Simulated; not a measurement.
# TbRb3P6, PBE: a self-consistent calculation at fixed positions

Program: an electronic-structure code (development build), plane waves with its own PAW datasets. The cell is a crystal's, with a point defect. It was generated, and needn't be a real material.

## Input

Lengths are in Å, energies in eV and positions fractional. Keys for the starting density, mixing and convergence are left out.

```yaml
crystal:
  lattice:
    - [-4.778558, -0.03435, 4.461601]
    - [4.745192, -0.044986, 4.425897]
    - [-0.024753, 7.126515, 4.379342]
  atoms:
    - { symbol: Tb, position: [0.721305, 0.269072, 0.00669] }
    - { symbol: Rb, position: [0.292376, 0.712252, 0.9957] }
    - { symbol: Rb, position: [0.758205, 0.244234, 0.500934] }
    - { symbol: Rb, position: [0.257496, 0.745154, 0.496674] }
    - { symbol: P, position: [0.128034, 0.12487, 0.156662] }
    - { symbol: P, position: [0.27731, 0.275774, 0.851744] }
    - { symbol: P, position: [0.864808, 0.867666, 0.857721] }
    - { symbol: P, position: [0.717418, 0.712946, 0.151905] }
    - { symbol: P, position: [0.849367, 0.850547, 0.299761] }
    - { symbol: P, position: [0.15424, 0.14566, 0.699338] }
kpoints:
  mp_grid: { grid: [3, 3, 3], shift: [0.5, 0.5, 0.0] }
magnetization:
  spin_polarized: false
scf:
  occupations: { method: fermi_dirac }
  lower_state_search: "off"
hamiltonian:
  pseudopotentials: { kind: paw }
  xc: pbe
total_charge: -1
basis:
  ecutwfc: 420
```

## Result

- Free energy: -24271.8365 eV per cell, -2427.1836 eV per atom (its zero depends on the PAW datasets)
- Energy extrapolated to zero smearing: -24271.3337 eV per cell
- Valence electrons: 77
- k-points at the start of the run: 14
- Spin: not polarised

Electrons near each atom are the smooth valence density's integral over a sphere (radii in Å: Tb 1.40, Rb 1.40, P 1.39). The spheres may overlap, only waves up to 11 Å⁻¹ are summed, and the values aren't ionic charges.

| Atom | Electrons |
|---|---|
| Tb 1 | 16.83 |
| Rb 2 | 7.50 |
| Rb 3 | 7.49 |
| Rb 4 | 7.50 |
| P 5 | 4.80 |
| P 6 | 4.82 |
| P 7 | 4.82 |
| P 8 | 4.86 |
| P 9 | 4.86 |
| P 10 | 4.83 |

Long-wave Fourier components of the smooth valence density, as its integral over the cell times exp(-iG·r), in electrons:

| h k l | d, Å | Re | Im |
|---|---|---|---|
| 0 0 1 | 7.165 | 16.7 | -0.92 |
| 1 0 0 | 5.962 | 3.55 | 9.22 |
| 0 1 0 | 5.932 | 4.99 | -9.14 |
| 1 0 1 | 5.910 | 4.37 | 9.25 |
| 0 1 1 | 5.867 | 4.03 | -8.97 |
| 1 -1 0 | 4.762 | -12.2 | -0.67 |
| 1 1 1 | 4.443 | 4.04 | 0.16 |
| 1 -1 1 | 3.970 | -2.58 | -2.02 |
| 1 -1 -1 | 3.962 | -2.15 | -2.66 |
| 1 0 -1 | 3.875 | -9.31 | 8.44 |
| 0 1 -1 | 3.871 | -7.17 | -8.23 |
| 1 0 2 | 3.833 | -6.87 | 8.59 |
| 0 1 2 | 3.817 | -9.26 | -7.84 |
| 1 1 0 | 3.807 | 22.5 | 0.23 |

This state isn't known to be the ground state.
